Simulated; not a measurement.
# Ir2V2, PBE: a self-consistent calculation at fixed positions

Program: an electronic-structure code (development build), plane waves with its own PAW datasets. The cell is strained, with displaced atoms. It was generated, and needn't be a real material.

## Input

Lengths are in Å, energies in eV and positions fractional. Keys for the starting density, mixing and convergence are left out.

```yaml
crystal:
  lattice:
    - [3.922202, -0.015143, -0.033722]
    - [-0.015143, 4.016557, 0.04031]
    - [-0.031674, 0.037862, 3.725515]
  atoms:
    - { symbol: Ir, position: [0.960361, 0.933995, 0.958071] }
    - { symbol: V, position: [0.960474, 0.520497, 0.539093] }
    - { symbol: V, position: [0.470668, 0.044932, 0.417169] }
    - { symbol: Ir, position: [0.475922, 0.516608, 0.960927] }
kpoints:
  mp_grid: { grid: [5, 5, 5], shift: [0.5, 0.0, 0.5] }
magnetization:
  spin_polarized: false
scf:
  occupations: { method: fermi_dirac }
  lower_state_search: "off"
hamiltonian:
  pseudopotentials: { kind: paw }
  xc: pbe
basis:
  ecutwfc: 420
```

## Result

- Free energy: -29696.4773 eV per cell, -7424.1193 eV per atom (its zero depends on the PAW datasets)
- Energy extrapolated to zero smearing: -29696.4013 eV per cell
- Valence electrons: 60
- k-points at the start of the run: 63
- Spin: not polarised

Electrons near each atom are the smooth valence density's integral over a sphere (radii in Å: Ir 1.40, V 1.40). The spheres may overlap, only waves up to 11 Å⁻¹ are summed, and the values aren't ionic charges.

| Atom | Electrons |
|---|---|
| Ir 1 | 16.24 |
| V 2 | 12.64 |
| V 3 | 12.35 |
| Ir 4 | 16.21 |

Long-wave Fourier components of the smooth valence density, as its integral over the cell times exp(-iG·r), in electrons:

| h k l | d, Å | Re | Im |
|---|---|---|---|
| 0 1 0 | 4.016 | -1.31 | 4.83 |
| 1 0 0 | 3.922 | -0.36 | 1.81 |
| 0 0 1 | 3.724 | 5.39 | 3.56 |
| 1 -1 0 | 2.816 | 3.76 | -5.74 |
| 1 1 0 | 2.796 | 0.83 | 6.01 |
| 0 1 1 | 2.759 | -2.24 | -0.33 |
| 1 0 -1 | 2.724 | 0.52 | -5.57 |
| 0 1 -1 | 2.704 | 2.75 | 10.9 |
| 1 0 1 | 2.678 | -2.30 | 5.88 |
| 1 -1 -1 | 2.275 | 25.1 | 0.61 |
| 1 1 1 | 2.238 | 22.7 | 9.21 |
| 1 1 -1 | 2.234 | 24.1 | -0.11 |
| 1 -1 1 | 2.218 | 22.4 | 10.0 |
| 0 2 0 | 2.008 | 19.7 | -1.45 |

This state isn't known to be the ground state.
